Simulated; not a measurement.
# SmO6MoBa2, PBE: a self-consistent calculation at fixed positions

Program: an electronic-structure code (development build), plane waves with its own PAW datasets. The cell is a slab in vacuum. It was generated, and needn't be a real material.

## Input

Lengths are in Å, energies in eV and positions fractional. Keys for the starting density, mixing and convergence are left out.

```yaml
crystal:
  lattice:
    - [6.1052, 0.0, 0.0]
    - [-2.816295, 10.260426, 0.0]
    - [0.0, 0.0, 12.279723]
  atoms:
    - { symbol: Sm, position: [0.546001, 0.445331, 0.017025] }
    - { symbol: O, position: [0.471034, 0.347063, 0.182111] }
    - { symbol: O, position: [0.871005, 0.105244, 0.064679] }
    - { symbol: Mo, position: [0.165555, 0.705044, 0.130178] }
    - { symbol: Ba, position: [0.990523, 0.373568, 0.176729] }
    - { symbol: Ba, position: [0.345368, 0.077363, 0.081558] }
    - { symbol: O, position: [0.443705, 0.854054, 0.182748] }
    - { symbol: O, position: [0.334689, 0.587682, 0.076783] }
    - { symbol: O, position: [0.875377, 0.597427, 0.077524] }
    - { symbol: O, position: [0.001387, 0.856459, 0.181847] }
kpoints:
  mp_grid: { grid: [3, 2, 1], shift: [0.0, 0.0, 0.0] }
magnetization:
  spin_polarized: false
scf:
  occupations: { method: fermi_dirac }
  lower_state_search: "off"
hamiltonian:
  pseudopotentials: { kind: paw }
  xc: pbe
basis:
  ecutwfc: 420
```

## Result

- Free energy: -28497.3915 eV per cell, -2849.7392 eV per atom (its zero depends on the PAW datasets)
- Energy extrapolated to zero smearing: -28496.8265 eV per cell
- Valence electrons: 86
- k-points at the start of the run: 4
- Spin: not polarised

Electrons near each atom are the smooth valence density's integral over a sphere (radii in Å: Sm 1.40, O 0.95, Mo 1.40, Ba 1.40). The spheres may overlap, only waves up to 11 Å⁻¹ are summed, and the values aren't ionic charges.

| Atom | Electrons |
|---|---|
| Sm 1 | 13.76 |
| O 2 | 5.49 |
| O 3 | 5.33 |
| Mo 4 | 12.60 |
| Ba 5 | 7.31 |
| Ba 6 | 7.27 |
| O 7 | 5.39 |
| O 8 | 5.61 |
| O 9 | 5.61 |
| O 10 | 5.34 |

Long-wave Fourier components of the smooth valence density, as its integral over the cell times exp(-iG·r), in electrons:

| h k l | d, Å | Re | Im |
|---|---|---|---|
| 0 0 1 | 12.280 | 59.7 | -48.7 |
| 0 1 0 | 10.260 | -17.0 | 4.86 |
| 0 1 1 | 7.874 | -7.76 | 6.47 |
| 0 1 -1 | 7.874 | -21.5 | -3.06 |
| 0 0 2 | 6.140 | 10.7 | -53.6 |
| 1 0 0 | 5.887 | -3.73 | -11.1 |
| 1 -1 0 | 5.814 | -4.15 | -12.2 |
| 1 0 1 | 5.309 | -16.1 | -9.46 |
| 1 0 -1 | 5.309 | 4.60 | -1.67 |
| 0 1 2 | 5.269 | -1.43 | 0.85 |
| 0 1 -2 | 5.269 | -18.7 | -11.5 |
| 1 -1 1 | 5.255 | -4.23 | -0.62 |
| 1 -1 -1 | 5.255 | 5.44 | -18.5 |
| 0 2 0 | 5.130 | 4.91 | 3.47 |

This state isn't known to be the ground state.
